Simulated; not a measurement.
# Ni4Tb2P4, a composed functional: a self-consistent calculation at fixed positions

Program: an electronic-structure code (development build), plane waves with its own PAW datasets. The cell is a slab in vacuum. It was generated, and needn't be a real material.

## Input

Lengths are in Å, energies in eV and positions fractional. Keys for the starting density, mixing and convergence are left out.

```yaml
crystal:
  lattice:
    - [3.843405, 0.0, 0.0]
    - [-1.83826, 4.942217, 0.0]
    - [0.0, 0.0, 19.2099]
  atoms:
    - { symbol: Ni, position: [0.7858, 0.57819, 0.046162] }
    - { symbol: Ni, position: [0.946291, 0.882801, 0.229074] }
    - { symbol: Ni, position: [0.355183, 0.711586, 0.138143] }
    - { symbol: Ni, position: [0.530643, 0.022901, 0.321015] }
    - { symbol: Tb, position: [0.080646, 0.155594, 0.09278] }
    - { symbol: Tb, position: [0.238511, 0.449255, 0.272929] }
    - { symbol: P, position: [0.768897, 0.512529, 0.157579] }
    - { symbol: P, position: [0.913247, 0.812254, 0.341699] }
    - { symbol: P, position: [0.398756, 0.791215, 0.021357] }
    - { symbol: P, position: [0.559899, 0.094175, 0.206166] }
kpoints:
  mp_grid: { grid: [5, 4, 1], shift: [0.0, 0.0, 0.0] }
magnetization:
  spin_polarized: false
scf:
  occupations: { method: fermi_dirac, width: 0.0157 }
  lower_state_search: "off"
hamiltonian:
  pseudopotentials: { kind: paw }
  xc: { exchange: { rpbe: 0.31, pbe: 0.69 }, correlation: pbe }
basis:
  ecutwfc: 420
```

## Result

- Free energy: -46281.6435 eV per cell, -4628.1643 eV per atom (its zero depends on the PAW datasets)
- Energy extrapolated to zero smearing: -46281.6322 eV per cell
- Valence electrons: 130
- k-points at the start of the run: 11
- Spin: not polarised

Electrons near each atom are the smooth valence density's integral over a sphere (radii in Å: Ni 1.38, Tb 1.40, P 1.39). The spheres may overlap, only waves up to 11 Å⁻¹ are summed, and the values aren't ionic charges.

| Atom | Electrons |
|---|---|
| Ni 1 | 17.99 |
| Ni 2 | 18.35 |
| Ni 3 | 18.35 |
| Ni 4 | 17.96 |
| Tb 5 | 16.98 |
| Tb 6 | 16.97 |
| P 7 | 5.34 |
| P 8 | 4.76 |
| P 9 | 4.63 |
| P 10 | 5.22 |

Long-wave Fourier components of the smooth valence density, as the integral over the cell of the density times exp(-iG·r), in electrons:

| h k l | d, Å | Re | Im |
|---|---|---|---|
| 0 0 1 | 19.210 | 42.4 | -94.8 |
| 0 0 2 | 9.605 | -29.3 | -32.6 |
| 0 0 3 | 6.403 | 11.0 | -3.47 |
| 0 1 0 | 4.942 | 5.45 | 19.1 |
| 0 0 4 | 4.803 | 3.80 | -35.0 |
| 0 1 1 | 4.786 | -0.58 | 0.45 |
| 0 1 -1 | 4.786 | -25.4 | 21.5 |
| 0 1 2 | 4.395 | -4.86 | 8.91 |
| 0 1 -2 | 4.395 | -26.9 | -13.5 |
| 0 1 3 | 3.912 | -0.05 | 0.05 |
| 0 1 -3 | 3.912 | 1.35 | -15.6 |
| 0 0 5 | 3.842 | -24.2 | -14.1 |
| 1 0 0 | 3.602 | 4.29 | -5.95 |
| 1 -1 0 | 3.561 | 6.09 | 8.16 |

This state isn't known to be the ground state. Spin polarisation was switched off, and a magnetic state may lie much lower.
